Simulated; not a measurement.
# Cu2Y2Co2, a composed functional: a self-consistent calculation at fixed positions

Program: an electronic-structure code (development build), plane waves with its own PAW datasets. The cell is a known structure type with other elements put in, at an estimated volume. It was generated, and needn't be a real material.

## Input

Lengths are in Å, energies in eV and positions fractional. Keys for the starting density, mixing and convergence are left out.

```yaml
crystal:
  lattice:
    - [4.006475, 0.0, 0.0]
    - [-2.003237, 3.469711, 0.0]
    - [0.0, 0.0, 7.195617]
  atoms:
    - { symbol: Cu, position: [0.3333, 0.6667, 0.25] }
    - { symbol: Cu, position: [0.6666, 0.3333, 0.75] }
    - { symbol: "Y", position: [0.0, 0.0, 0.0] }
    - { symbol: "Y", position: [0.0, 0.0, 0.5] }
    - { symbol: Co, position: [0.3333, 0.6667, 0.75] }
    - { symbol: Co, position: [0.6666, 0.3333, 0.25] }
kpoints:
  mp_grid: { grid: [3, 3, 2], shift: [0, 0, 0] }
magnetization:
  spin_polarized: false
scf:
  occupations: { method: fermi_dirac }
hamiltonian:
  pseudopotentials: { kind: paw }
  xc: { preset: r2scan0, exx: 0.364 }
basis:
  ecutwfc: 500
```

## Result

The hybrid ran on the mesh above. Its free energy and density were then corrected to a 5×5×3 mesh, by adding the change that an r2SCAN run showed between the two meshes.

- Free energy: -31225.9621 eV per cell, -5204.3270 eV per atom (its zero depends on the PAW datasets)
- Valence electrons: 94
- k-points at the start of the run: 8
- Spin: not polarised

Electrons near each atom are the smooth valence density's integral over a sphere (radii in Å: Cu 1.40, Y 1.40, Co 1.39). The spheres may overlap, only waves up to 11 Å⁻¹ are summed, and the values aren't ionic charges.

| Atom | Electrons |
|---|---|
| Cu 1 | 18.96 |
| Cu 2 | 18.96 |
| Y 3 | 8.85 |
| Y 4 | 8.85 |
| Co 5 | 16.93 |
| Co 6 | 16.93 |

Long-wave Fourier components of the smooth valence density, as its integral over the cell times exp(-iG·r), in electrons:

| h k l | d, Å | Re | Im |
|---|---|---|---|
| 0 0 2 | 3.598 | -46.6 | 0.00 |
| 0 1 0 | 3.470 | -17.0 | 0.00 |
| 1 -1 0 | 3.470 | -17.0 | -0.01 |
| 1 0 0 | 3.470 | -17.0 | -0.01 |
| 0 1 1 | 3.125 | 3.32 | 0.00 |
| 0 1 -1 | 3.125 | -3.32 | 0.00 |
| 1 0 1 | 3.125 | -3.32 | 0.00 |
| 1 0 -1 | 3.125 | 3.32 | 0.00 |
| 1 -1 1 | 3.125 | 3.32 | 0.00 |
| 1 -1 -1 | 3.125 | -3.32 | 0.00 |
| 0 1 2 | 2.498 | 32.9 | 0.00 |
| 0 1 -2 | 2.498 | 32.9 | 0.00 |
| 1 0 2 | 2.498 | 32.9 | 0.01 |
| 1 0 -2 | 2.498 | 32.9 | 0.01 |

This state isn't known to be the ground state.
